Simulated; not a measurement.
# Zr, a composed functional: a self-consistent calculation at fixed positions

Program: an electronic-structure code (development build), plane waves with its own PAW datasets. The cell is a known structure type with other elements put in, at an estimated volume. It was generated, and needn't be a real material.

## Input

Lengths are in Å, energies in eV and positions fractional. Keys for the starting density, mixing and convergence are left out.

```yaml
crystal:
  lattice:
    - [-1.61569, 1.61569, 1.61569]
    - [1.61569, -1.61569, 1.61569]
    - [1.61569, 1.61569, -1.61569]
  atoms:
    - { symbol: Zr, position: [0.0, 0.0, 0.0] }
kpoints:
  mp_grid: { grid: [8, 8, 8], shift: [0.0, 0.0, 0.0] }
magnetization:
  spin_polarized: false
scf:
  occupations: { method: methfessel_paxton, width: 0.1491 }
  lower_state_search: "off"
hamiltonian:
  pseudopotentials: { kind: paw }
  xc: { exchange: { rpbe: 0.49, slater: 0.51 }, correlation: pbe }
basis:
  ecutwfc: 420
```

## Result

- Free energy: -4109.7134 eV per cell, -4109.7134 eV per atom (its zero depends on the PAW datasets)
- Energy extrapolated to zero smearing: -4109.7119 eV per cell
- Valence electrons: 12
- k-points at the start of the run: 29
- Spin: not polarised

Electrons near each atom are the smooth valence density's integral over a sphere (radii in Å: Zr 1.40). The spheres may overlap, only waves up to 11 Å⁻¹ are summed, and the values aren't ionic charges.

| Atom | Electrons |
|---|---|
| Zr 1 | 10.71 |

Long-wave Fourier components of the smooth valence density, as its integral over the cell times exp(-iG·r), in electrons:

| h k l | d, Å | Re | Im |
|---|---|---|---|
| 1 0 -1 | 2.285 | 4.04 | 0.00 |
| 1 -1 0 | 2.285 | 4.04 | 0.00 |
| 0 0 1 | 2.285 | 4.04 | 0.00 |
| 0 1 0 | 2.285 | 4.04 | 0.00 |
| 0 1 -1 | 2.285 | 4.04 | 0.00 |
| 1 0 0 | 2.285 | 4.04 | 0.00 |
| 1 -1 -1 | 1.616 | 1.81 | 0.00 |
| 1 1 -1 | 1.616 | 1.81 | 0.00 |
| 1 -1 1 | 1.616 | 1.81 | 0.00 |
| 0 1 1 | 1.319 | 0.73 | 0.00 |
| 0 1 -2 | 1.319 | 0.73 | 0.00 |
| 0 2 -1 | 1.319 | 0.73 | 0.00 |
| 1 0 1 | 1.319 | 0.73 | 0.00 |
| 1 0 -2 | 1.319 | 0.73 | 0.00 |

This state isn't known to be the ground state.
